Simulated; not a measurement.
# PtF6Zn, r2SCAN: a self-consistent calculation at fixed positions

Program: an electronic-structure code (development build), plane waves with its own PAW datasets. The cell is strained, with displaced atoms. It was generated, and needn't be a real material.

## Input

Lengths are in Å, energies in eV and positions fractional. Keys for the starting density, mixing and convergence are left out.

```yaml
crystal:
  lattice:
    - [2.560785, 4.367487, -0.00156]
    - [-2.511527, 4.339048, 0.008919]
    - [-0.026114, -2.898248, 4.597132]
  atoms:
    - { symbol: Pt, position: [0.012077, 0.987993, 0.988996] }
    - { symbol: F, position: [0.201048, 0.653596, 0.723056] }
    - { symbol: F, position: [0.857057, 0.220636, 0.709461] }
    - { symbol: F, position: [0.660866, 0.861163, 0.74674] }
    - { symbol: F, position: [0.748605, 0.371, 0.245261] }
    - { symbol: F, position: [0.149031, 0.771606, 0.294766] }
    - { symbol: F, position: [0.347334, 0.149162, 0.275065] }
    - { symbol: Zn, position: [0.525821, 0.483852, 0.491788] }
kpoints:
  mp_grid: { grid: [4, 4, 4], shift: [0.0, 0.0, 0.0] }
magnetization:
  spin_polarized: false
scf:
  occupations: { method: fermi_dirac }
  lower_state_search: "off"
hamiltonian:
  pseudopotentials: { kind: paw }
  xc: r2scan
basis:
  ecutwfc: 500
```

## Result

- Free energy: -20718.1477 eV per cell, -2589.7685 eV per atom (its zero depends on the PAW datasets)
- Energy extrapolated to zero smearing: -20718.1477 eV per cell
- Valence electrons: 72
- k-points at the start of the run: 36
- Spin: not polarised

Electrons near each atom are the smooth valence density's integral over a sphere (radii in Å: Pt 1.40, F 0.96, Zn 1.40). The spheres may overlap, only waves up to 11 Å⁻¹ are summed, and the values aren't ionic charges.

| Atom | Electrons |
|---|---|
| Pt 1 | 17.61 |
| F 2 | 6.82 |
| F 3 | 6.77 |
| F 4 | 6.81 |
| F 5 | 6.76 |
| F 6 | 6.72 |
| F 7 | 6.79 |
| Zn 8 | 12.21 |

Long-wave Fourier components of the smooth valence density, as the integral over the cell of the density times exp(-iG·r), in electrons:

| h k l | d, Å | Re | Im |
|---|---|---|---|
| 0 0 1 | 4.600 | -1.39 | 0.41 |
| 1 0 0 | 4.192 | 6.26 | 0.88 |
| 0 1 0 | 4.164 | 5.48 | 0.41 |
| 1 1 -1 | 4.149 | 5.78 | -0.12 |
| 1 0 -1 | 3.717 | 26.9 | -4.02 |
| 1 1 0 | 3.684 | 28.0 | 0.82 |
| 0 1 -1 | 3.679 | 27.8 | -1.33 |
| 1 0 1 | 2.712 | 9.66 | 2.68 |
| 0 1 1 | 2.712 | 10.6 | 3.42 |
| 1 1 -2 | 2.701 | 14.1 | -1.09 |
| 1 -1 0 | 2.536 | 4.29 | -5.04 |
| 2 1 -1 | 2.531 | 2.72 | -4.07 |
| 1 2 -1 | 2.507 | 3.05 | -0.36 |
| 1 0 -2 | 2.341 | -4.04 | 0.53 |

This state isn't known to be the ground state.
